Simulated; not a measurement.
# Mg2Cu2O2, r2SCANh: a self-consistent calculation at fixed positions

Program: an electronic-structure code (development build), plane waves with its own PAW datasets. The cell is a known structure type with other elements put in, at an estimated volume. It was generated, and needn't be a real material.

## Input

Lengths are in Å, energies in eV and positions fractional. Keys for the starting density, mixing and convergence are left out.

```yaml
crystal:
  lattice:
    - [3.417167, 0.0, 0.0]
    - [0.0, 3.417167, 0.0]
    - [0.0, 0.0, 5.671624]
  atoms:
    - { symbol: Mg, position: [0.0, 0.5, 0.2077] }
    - { symbol: Mg, position: [0.5, 0.0, 0.7923] }
    - { symbol: Cu, position: [0.0, 0.5, 0.6524] }
    - { symbol: Cu, position: [0.5, 0.0, 0.3476] }
    - { symbol: O, position: [0.0, 0.0, 0.0] }
    - { symbol: O, position: [0.5, 0.5, 0.0] }
kpoints:
  mp_grid: { grid: [4, 4, 2], shift: [0, 0, 0] }
magnetization:
  spin_polarized: false
scf:
  occupations: { method: gaussian, width: 0.0819 }
hamiltonian:
  pseudopotentials: { kind: paw }
  xc: r2scanh
total_charge: 1
basis:
  ecutwfc: 500
```

## Result

The hybrid ran on the mesh above. Its free energy and density were then corrected to a 5×5×3 mesh, by adding the change that an r2SCAN run showed between the two meshes.

- Free energy: -18259.2071 eV per cell, -3043.2012 eV per atom (its zero depends on the PAW datasets)
- Valence electrons: 69
- k-points at the start of the run: 12
- Spin: not polarised

Electrons near each atom are the smooth valence density's integral over a sphere (radii in Å: Mg 1.40, Cu 1.40, O 0.95). The spheres may overlap, only waves up to 11 Å⁻¹ are summed, and the values aren't ionic charges.

| Atom | Electrons |
|---|---|
| Mg 1 | 9.65 |
| Mg 2 | 9.65 |
| Cu 3 | 18.18 |
| Cu 4 | 18.18 |
| O 5 | 5.61 |
| O 6 | 5.61 |

Long-wave Fourier components of the smooth valence density, as its integral over the cell times exp(-iG·r), in electrons:

| h k l | d, Å | Re | Im |
|---|---|---|---|
| 0 0 1 | 5.672 | -4.25 | 0.00 |
| 0 1 1 | 2.927 | 0.00 | -9.93 |
| 0 1 -1 | 2.927 | 0.00 | 9.93 |
| 1 0 1 | 2.927 | 0.00 | 9.93 |
| 1 0 -1 | 2.927 | 0.00 | -9.93 |
| 0 0 2 | 2.836 | -12.5 | 0.00 |
| 1 1 0 | 2.416 | -31.4 | 0.00 |
| 1 -1 0 | 2.416 | -31.4 | 0.00 |
| 1 1 1 | 2.223 | 17.9 | 0.00 |
| 1 1 -1 | 2.223 | 17.9 | 0.00 |
| 1 -1 1 | 2.223 | 17.9 | 0.00 |
| 1 -1 -1 | 2.223 | 17.9 | 0.00 |
| 0 1 2 | 2.182 | 0.00 | 29.2 |
| 0 1 -2 | 2.182 | 0.00 | -29.2 |

This state isn't known to be the ground state.
